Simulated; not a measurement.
# NNa2, ωPBEh: a self-consistent calculation at fixed positions

Program: an electronic-structure code (development build), plane waves with its own PAW datasets. The cell is a known structure type with other elements put in, at an estimated volume. It was generated, and needn't be a real material.

## Input

Lengths are in Å, energies in eV and positions fractional. Keys for the starting density, mixing and convergence are left out.

```yaml
crystal:
  lattice:
    - [0.0, 2.821418, 2.821418]
    - [2.821418, 0.0, 2.821418]
    - [2.821418, 2.821418, 0.0]
  atoms:
    - { symbol: "N", position: [0.0, 0.0, 0.0] }
    - { symbol: Na, position: [0.25, 0.25, 0.25] }
    - { symbol: Na, position: [0.75, 0.75, 0.75] }
kpoints:
  mp_grid: { grid: [3, 3, 3], shift: [0, 0, 0] }
magnetization:
  spin_polarized: false
scf:
  occupations: { method: fermi_dirac }
hamiltonian:
  pseudopotentials: { kind: paw }
  xc: wpbeh
basis:
  ecutwfc: 420
```

## Result

The hybrid ran on the mesh above. Its free energy and density were then corrected to a 6×6×6 mesh, by adding the change that a PBE run showed between the two meshes.

- Free energy: -3355.7922 eV per cell, -1118.5974 eV per atom (its zero depends on the PAW datasets)
- Valence electrons: 23
- k-points at the start of the run: 4
- Spin: not polarised

Electrons near each atom are the smooth valence density's integral over a sphere (radii in Å: N 1.02, Na 1.40). The spheres may overlap, only waves up to 11 Å⁻¹ are summed, and the values aren't ionic charges.

| Atom | Electrons |
|---|---|
| N 1 | 4.54 |
| Na 2 | 8.49 |
| Na 3 | 8.49 |

Long-wave Fourier components of the smooth valence density, as its integral over the cell times exp(-iG·r), in electrons:

| h k l | d, Å | Re | Im |
|---|---|---|---|
| 0 0 1 | 3.258 | 3.76 | 0.00 |
| 0 1 0 | 3.258 | 3.76 | 0.00 |
| 1 0 0 | 3.258 | 3.76 | 0.00 |
| 1 1 1 | 3.258 | 3.76 | 0.00 |
| 0 1 1 | 2.821 | -9.77 | 0.00 |
| 1 0 1 | 2.821 | -9.77 | 0.00 |
| 1 1 0 | 2.821 | -9.77 | 0.00 |
| 1 2 1 | 1.995 | 12.6 | 0.00 |
| 2 1 1 | 1.995 | 12.6 | 0.00 |
| 0 1 -1 | 1.995 | 12.6 | 0.00 |
| 1 0 -1 | 1.995 | 12.6 | 0.00 |
| 1 1 2 | 1.995 | 12.6 | 0.00 |
| 1 -1 0 | 1.995 | 12.6 | 0.00 |
| 1 1 -1 | 1.701 | 1.34 | 0.00 |

A later search on this cell and these settings reached a state 18 meV per atom lower, so the state above isn't the ground state.
